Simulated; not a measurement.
# Cu2Ir4S8, r2SCAN: a self-consistent calculation at fixed positions

Program: an electronic-structure code (development build), plane waves with its own PAW datasets. The cell is strained, with displaced atoms. It was generated, and needn't be a real material.

## Input

Lengths are in Å, energies in eV and positions fractional. Keys for the starting density, mixing and convergence are left out.

```yaml
crystal:
  lattice:
    - [0.109587, 6.712234, -0.101918]
    - [6.67143, 0.109587, -0.032568]
    - [3.414292, 3.485337, -5.169418]
  atoms:
    - { symbol: Cu, position: [0.972415, 0.042578, 0.971843] }
    - { symbol: Cu, position: [0.744509, 0.308949, 0.446555] }
    - { symbol: Ir, position: [0.87651, 0.629111, 0.767719] }
    - { symbol: Ir, position: [0.388991, 0.638179, 0.250305] }
    - { symbol: Ir, position: [0.422274, 0.657067, 0.682612] }
    - { symbol: Ir, position: [0.329211, 0.098116, 0.27407] }
    - { symbol: S, position: [0.640632, 0.386437, 0.192963] }
    - { symbol: S, position: [0.132609, 0.393136, 0.73701] }
    - { symbol: S, position: [0.069411, 0.339441, 0.283888] }
    - { symbol: S, position: [0.146675, 0.881571, 0.720777] }
    - { symbol: S, position: [0.1114, 0.850084, 0.261818] }
    - { symbol: S, position: [0.543078, 0.357427, 0.792541] }
    - { symbol: S, position: [0.635366, 0.856568, 0.280666] }
    - { symbol: S, position: [0.546841, 0.798488, 0.796871] }
kpoints:
  mp_grid: { grid: [3, 3, 4], shift: [0.5, 0.0, 0.0] }
magnetization:
  spin_polarized: false
scf:
  occupations: { method: methfessel_paxton, width: 0.1579 }
  lower_state_search: "off"
hamiltonian:
  pseudopotentials: { kind: paw }
  xc: r2scan
basis:
  ecutwfc: 500
```

## Result

- Free energy: -68301.9510 eV per cell, -4878.7108 eV per atom (its zero depends on the PAW datasets)
- Energy extrapolated to zero smearing: -68301.9474 eV per cell
- Valence electrons: 154
- k-points at the start of the run: 19
- Spin: not polarised

Electrons near each atom are the smooth valence density's integral over a sphere (radii in Å: Cu 1.40, Ir 1.40, S 1.32). The spheres may overlap, only waves up to 11 Å⁻¹ are summed, and the values aren't ionic charges.

| Atom | Electrons |
|---|---|
| Cu 1 | 19.40 |
| Cu 2 | 19.42 |
| Ir 3 | 16.31 |
| Ir 4 | 16.12 |
| Ir 5 | 17.26 |
| Ir 6 | 16.19 |
| S 7 | 5.86 |
| S 8 | 5.87 |
| S 9 | 5.91 |
| S 10 | 5.72 |
| S 11 | 5.60 |
| S 12 | 5.81 |
| S 13 | 6.14 |
| S 14 | 6.18 |

Long-wave Fourier components of the smooth valence density, as its integral over the cell times exp(-iG·r), in electrons:

| h k l | d, Å | Re | Im |
|---|---|---|---|
| 1 0 1 | 5.682 | 5.93 | 10.3 |
| 0 1 1 | 5.604 | -2.71 | -8.84 |
| 0 1 0 | 5.559 | -7.00 | 5.61 |
| 1 0 0 | 5.530 | -4.85 | -0.51 |
| 0 0 1 | 5.100 | -4.84 | -3.77 |
| 1 1 1 | 4.808 | -6.02 | 1.50 |
| 1 -1 0 | 4.654 | 3.64 | 0.87 |
| 1 1 2 | 3.548 | 30.1 | 3.70 |
| 1 -1 1 | 3.463 | 24.5 | 14.0 |
| 1 1 0 | 3.451 | 30.5 | -20.9 |
| 1 -1 -1 | 3.413 | 28.9 | -1.37 |
| 2 0 1 | 3.354 | 25.3 | 22.0 |
| 0 2 1 | 3.334 | 28.9 | -12.5 |
| 1 0 2 | 3.070 | 11.3 | 36.8 |

This state isn't known to be the ground state.
